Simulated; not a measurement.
# O6Ti2Ni2, r2SCAN: a self-consistent calculation at fixed positions

Program: an electronic-structure code (development build), plane waves with its own PAW datasets. The cell matches entry 1535271 of the Crystallography Open Database, at 1.033 times its volume per atom.

## Input

Lengths are in Å, energies in eV and positions fractional. Keys for the starting density, mixing and convergence are left out.

```yaml
crystal:
  lattice:
    - [2.355576, -4.513466, 0.0]
    - [0.0, 2.871415, -4.204177]
    - [3.146297, 4.513466, 0.0]
  atoms:
    - { symbol: O, position: [0.53, 0.785, 0.67] }
    - { symbol: O, position: [0.215, 0.075, 0.67] }
    - { symbol: O, position: [0.925, 0.47, 0.67] }
    - { symbol: O, position: [0.47, 0.215, 0.33] }
    - { symbol: O, position: [0.785, 0.925, 0.33] }
    - { symbol: O, position: [0.075, 0.53, 0.33] }
    - { symbol: Ti, position: [0.142, 0.858, 0.426] }
    - { symbol: Ti, position: [0.858, 0.142, 0.574] }
    - { symbol: Ni, position: [0.352, 0.648, 0.056] }
    - { symbol: Ni, position: [0.648, 0.352, 0.944] }
kpoints:
  mp_grid: { grid: [4, 4, 4], shift: [0.0, 0.0, 0.0] }
magnetization:
  spin_polarized: false
scf:
  occupations: { method: cold, width: 0.1021 }
  lower_state_search: "off"
hamiltonian:
  pseudopotentials: { kind: paw }
  xc: r2scan
basis:
  ecutwfc: 500
```

## Result

- Free energy: -20111.4008 eV per cell, -2011.1401 eV per atom (its zero depends on the PAW datasets)
- Energy extrapolated to zero smearing: -20111.4054 eV per cell
- Valence electrons: 96
- k-points at the start of the run: 14
- Spin: not polarised

Electrons near each atom are the smooth valence density's integral over a sphere (radii in Å: O 0.95, Ti 1.40, Ni 1.38). The spheres may overlap, only waves up to 11 Å⁻¹ are summed, and the values aren't ionic charges.

| Atom | Electrons |
|---|---|
| O 1 | 5.79 |
| O 2 | 5.79 |
| O 3 | 5.79 |
| O 4 | 5.79 |
| O 5 | 5.79 |
| O 6 | 5.79 |
| Ti 7 | 13.09 |
| Ti 8 | 13.09 |
| Ni 9 | 17.05 |
| Ni 10 | 17.05 |

Long-wave Fourier components of the smooth valence density, as its integral over the cell times exp(-iG·r), in electrons:

| h k l | d, Å | Re | Im |
|---|---|---|---|
| 0 0 1 | 4.651 | -2.84 | 0.00 |
| 0 1 0 | 4.204 | -5.90 | 0.00 |
| 1 0 0 | 4.204 | -5.90 | 0.00 |
| 1 -1 -1 | 4.204 | -5.90 | 0.00 |
| 0 1 1 | 3.727 | -15.5 | 0.00 |
| 1 -1 0 | 3.727 | -15.5 | 0.00 |
| 1 0 -1 | 3.727 | -15.5 | 0.00 |
| 0 1 -1 | 2.736 | -31.9 | 0.00 |
| 1 0 1 | 2.736 | -31.9 | 0.00 |
| 1 -1 -2 | 2.736 | -31.9 | 0.00 |
| 1 1 0 | 2.546 | 25.8 | 0.00 |
| 1 -2 -1 | 2.546 | 25.8 | 0.00 |
| 2 -1 -1 | 2.546 | 25.8 | 0.00 |
| 0 1 2 | 2.358 | 0.11 | 0.00 |

This state isn't known to be the ground state.
